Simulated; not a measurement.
# InSe, PBE: a self-consistent calculation at fixed positions

Program: an electronic-structure code (development build), plane waves with its own PAW datasets. The cell is a known structure type with other elements put in, then strained and with its atoms displaced. It was generated, and needn't be a real material.

## Input

Lengths are in Å, energies in eV and positions fractional. Keys for the starting density, mixing and convergence are left out.

```yaml
crystal:
  lattice:
    - [0.05017, 3.064678, 3.075852]
    - [3.172288, -0.013899, 3.139921]
    - [3.102804, 3.059264, 0.055584]
  atoms:
    - { symbol: In, position: [0.011756, 0.961828, 0.010785] }
    - { symbol: Se, position: [0.256616, 0.235439, 0.229152] }
kpoints:
  mp_grid: { grid: [5, 5, 5], shift: [0.0, 0.0, 0.0] }
magnetization:
  spin_polarized: false
scf:
  occupations: { method: fermi_dirac }
  lower_state_search: "off"
hamiltonian:
  pseudopotentials: { kind: paw }
  xc: pbe
basis:
  ecutwfc: 420
```

## Result

- Free energy: -11067.2520 eV per cell, -5533.6260 eV per atom (its zero depends on the PAW datasets)
- Energy extrapolated to zero smearing: -11067.2258 eV per cell
- Valence electrons: 29
- k-points at the start of the run: 63
- Spin: not polarised

Electrons near each atom are the smooth valence density's integral over a sphere (radii in Å: In 1.40, Se 1.40). The spheres may overlap, only waves up to 11 Å⁻¹ are summed, and the values aren't ionic charges.

| Atom | Electrons |
|---|---|
| In 1 | 11.49 |
| Se 2 | 15.07 |

Long-wave Fourier components of the smooth valence density, as its integral over the cell times exp(-iG·r), in electrons:

| h k l | d, Å | Re | Im |
|---|---|---|---|
| 0 1 0 | 3.621 | 9.55 | -10.0 |
| 1 1 1 | 3.599 | 6.44 | 12.7 |
| 1 0 0 | 3.522 | 8.01 | -12.6 |
| 0 0 1 | 3.514 | 10.1 | -12.5 |
| 0 1 1 | 3.111 | -3.19 | -1.12 |
| 1 1 0 | 3.078 | -3.43 | 0.73 |
| 1 0 1 | 3.069 | -3.38 | -2.09 |
| 1 2 1 | 2.232 | 13.6 | 4.16 |
| 1 -1 0 | 2.191 | 13.6 | -2.79 |
| 1 1 2 | 2.178 | 13.4 | 2.75 |
| 0 1 -1 | 2.176 | 13.5 | 1.29 |
| 2 1 1 | 2.171 | 13.7 | 1.30 |
| 1 0 -1 | 2.147 | 13.5 | -1.46 |
| 0 2 1 | 1.896 | 1.73 | 8.74 |

This state isn't known to be the ground state.
